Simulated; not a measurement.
# Fe4O8, a composed functional +U: a self-consistent calculation at fixed positions

Program: an electronic-structure code (development build), plane waves with its own PAW datasets. The cell is a slab in vacuum. It was generated, and needn't be a real material.

## Input

Lengths are in Å, energies in eV and positions fractional. Keys for the starting density, mixing and convergence are left out.

```yaml
crystal:
  lattice:
    - [5.39068, 0.0, 0.0]
    - [-1.074194, -4.894573, 0.0]
    - [0.0, 0.0, 20.05720523]
  atoms:
    - { symbol: Fe, position: [0.875167, 0.104444, 0.46324629], spin: 4.0 }
    - { symbol: Fe, position: [0.737686, 0.320554, 0.55603904], spin: 4.0 }
    - { symbol: Fe, position: [0.502409, 0.564777, 0.42378786], spin: 4.0 }
    - { symbol: Fe, position: [0.339476, 0.713075, 0.51064912], spin: 4.0 }
    - { symbol: O, position: [0.224226, 0.342609, 0.47789], spin: 0.0 }
    - { symbol: O, position: [0.102299, 0.505898, 0.57621214], spin: 0.0 }
    - { symbol: O, position: [0.566163, 0.919586, 0.4332468], spin: 0.0 }
    - { symbol: O, position: [0.385488, 0.073811, 0.54639764], spin: 0.0 }
    - { symbol: O, position: [0.033307, 0.833159, 0.45688824], spin: 0.0 }
    - { symbol: O, position: [0.909652, 0.010489, 0.55628653], spin: 0.0 }
    - { symbol: O, position: [0.761074, 0.487298, 0.46925041], spin: 0.0 }
    - { symbol: O, position: [0.559295, 0.655739, 0.56547602], spin: 0.0 }
kpoints:
  mp_grid: { grid: [4, 4, 1], shift: [0.5, 0.0, 0.0] }
magnetization:
  spin_polarized: true
scf:
  occupations: { method: fermi_dirac }
hamiltonian:
  pseudopotentials: { kind: paw }
  xc: { exchange: slater, correlation: pbe }
  hubbard:
    projectors: all-electron-ortho-atomic
    sites: [{ species: Fe, l: d, u_eff: 2.47 }]
efield:
  axis: 3
  dipole_correction: true
basis:
  ecutwfc: 420
```

## Result

- Free energy: -21922.6329 eV per cell, -1826.8861 eV per atom (its zero depends on the PAW datasets)
- Energy extrapolated to zero smearing: -21922.5204 eV per cell
- Valence electrons: 112
- k-points at the start of the run: 8
- Spin: collinear
- Total spin moment of the cell: about -1.4 μB

Electrons near each atom are the smooth valence density's integral over a sphere (radii in Å: Fe 1.40, O 0.95). The spheres may overlap, only waves up to 11 Å⁻¹ are summed, and the values aren't ionic charges. The spin moments are the program's own, from other spheres that don't overlap.

| Atom | Electrons | Spin moment, μB |
|---|---|---|
| Fe 1 | 16.66 | -2.65 |
| Fe 2 | 15.86 | -3.07 |
| Fe 3 | 16.60 | 2.87 |
| Fe 4 | 17.09 | 1.84 |
| O 5 | 5.50 | 0.12 |
| O 6 | 5.35 | -0.53 |
| O 7 | 5.68 | 0.06 |
| O 8 | 5.38 | 0.24 |
| O 9 | 5.46 | -0.13 |
| O 10 | 5.37 | -0.42 |
| O 11 | 5.60 | 0.00 |
| O 12 | 5.50 | 0.16 |

Long-wave Fourier components of the smooth valence density, as its integral over the cell times exp(-iG·r), in electrons:

| h k l | d, Å | Re | Im |
|---|---|---|---|
| 0 0 1 | 20.057 | -105 | -1.38 |
| 0 0 2 | 10.029 | 86.2 | 2.42 |
| 0 0 3 | 6.686 | -59.4 | -2.95 |
| 1 0 0 | 5.265 | -11.1 | 11.1 |
| 1 0 1 | 5.093 | 9.76 | -5.92 |
| 1 0 -1 | 5.093 | 9.59 | -14.0 |
| 0 0 4 | 5.014 | 30.4 | 2.99 |
| 0 1 0 | 4.895 | -9.64 | 2.45 |
| 0 1 1 | 4.755 | 12.6 | -2.71 |
| 0 1 -1 | 4.755 | 3.79 | -1.51 |
| 1 0 2 | 4.662 | -5.93 | 0.39 |
| 1 0 -2 | 4.662 | -5.50 | 12.9 |
| 0 1 2 | 4.399 | -12.1 | 2.57 |
| 0 1 -2 | 4.399 | 3.31 | -0.01 |

This state isn't known to be the ground state.
